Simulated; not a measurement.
# B2Be4O6F2, PBE: a self-consistent calculation at fixed positions

Program: an electronic-structure code (development build), plane waves with its own PAW datasets. The cell matches entry 4347898 of the Crystallography Open Database, at 1.035 times its volume per atom.

## Input

Lengths are in Å, energies in eV and positions fractional. Keys for the starting density, mixing and convergence are left out.

```yaml
crystal:
  lattice:
    - [4.493466, 0.0, 0.0]
    - [-2.246733, 3.891461, 0.0]
    - [-2.246733, 1.297154, 8.413916]
  atoms:
    - { symbol: B, position: [0.75, 0.25, 0.2501] }
    - { symbol: B, position: [0.25, 0.75, 0.7499] }
    - { symbol: Be, position: [0.43716, 0.56284, 0.31148] }
    - { symbol: Be, position: [0.06284, 0.93716, 0.18852] }
    - { symbol: Be, position: [0.56284, 0.43716, 0.68852] }
    - { symbol: Be, position: [0.93716, 0.06284, 0.81148] }
    - { symbol: O, position: [0.05878, 0.25, 0.2501] }
    - { symbol: O, position: [0.75, 0.55868, 0.2501] }
    - { symbol: O, position: [0.44132, 0.94122, 0.2501] }
    - { symbol: O, position: [0.94122, 0.75, 0.7499] }
    - { symbol: O, position: [0.25, 0.44132, 0.7499] }
    - { symbol: O, position: [0.55868, 0.05878, 0.7499] }
    - { symbol: F, position: [0.5, 0.5, 0.5] }
    - { symbol: F, position: [0.0, 0.0, 0.0] }
kpoints:
  mp_grid: { grid: [5, 5, 2], shift: [0.5, 0.5, 0.0] }
magnetization:
  spin_polarized: false
scf:
  occupations: { method: fermi_dirac }
  lower_state_search: "off"
hamiltonian:
  pseudopotentials: { kind: paw }
  xc: pbe
basis:
  ecutwfc: 420
```

## Result

- Free energy: -5723.1093 eV per cell, -408.7935 eV per atom (its zero depends on the PAW datasets)
- Energy extrapolated to zero smearing: -5723.1093 eV per cell
- Valence electrons: 64
- k-points at the start of the run: 26
- Spin: not polarised

Electrons near each atom are the smooth valence density's integral over a sphere (radii in Å: B 1.15, Be 1.31, O 0.95, F 0.96). The spheres may overlap, only waves up to 11 Å⁻¹ are summed, and the values aren't ionic charges.

| Atom | Electrons |
|---|---|
| B 1 | 5.17 |
| B 2 | 5.17 |
| Be 3 | 4.55 |
| Be 4 | 4.54 |
| Be 5 | 4.55 |
| Be 6 | 4.54 |
| O 7 | 5.98 |
| O 8 | 5.98 |
| O 9 | 5.98 |
| O 10 | 5.98 |
| O 11 | 5.98 |
| O 12 | 5.98 |
| F 13 | 6.81 |
| F 14 | 6.81 |

Long-wave Fourier components of the smooth valence density, as the integral over the cell of the density times exp(-iG·r), in electrons:

| h k l | d, Å | Re | Im |
|---|---|---|---|
| 0 0 1 | 8.414 | -0.03 | 0.00 |
| 0 0 2 | 4.207 | -25.2 | 0.00 |
| 0 1 1 | 3.719 | 8.33 | 0.00 |
| 1 0 -1 | 3.719 | 8.33 | 0.00 |
| 1 -1 0 | 3.719 | 8.33 | 0.00 |
| 0 1 -1 | 3.312 | 16.7 | 0.00 |
| 1 0 1 | 3.312 | 16.7 | 0.00 |
| 1 -1 -2 | 3.312 | 16.7 | 0.00 |
| 0 0 3 | 2.805 | 0.05 | 0.00 |
| 0 1 3 | 2.451 | 12.5 | 0.00 |
| 1 0 -3 | 2.451 | 12.5 | 0.00 |
| 1 -1 2 | 2.451 | 12.5 | 0.00 |
| 1 1 0 | 2.247 | 0.51 | 0.00 |
| 1 -2 -1 | 2.247 | 0.51 | 0.00 |

This state isn't known to be the ground state.
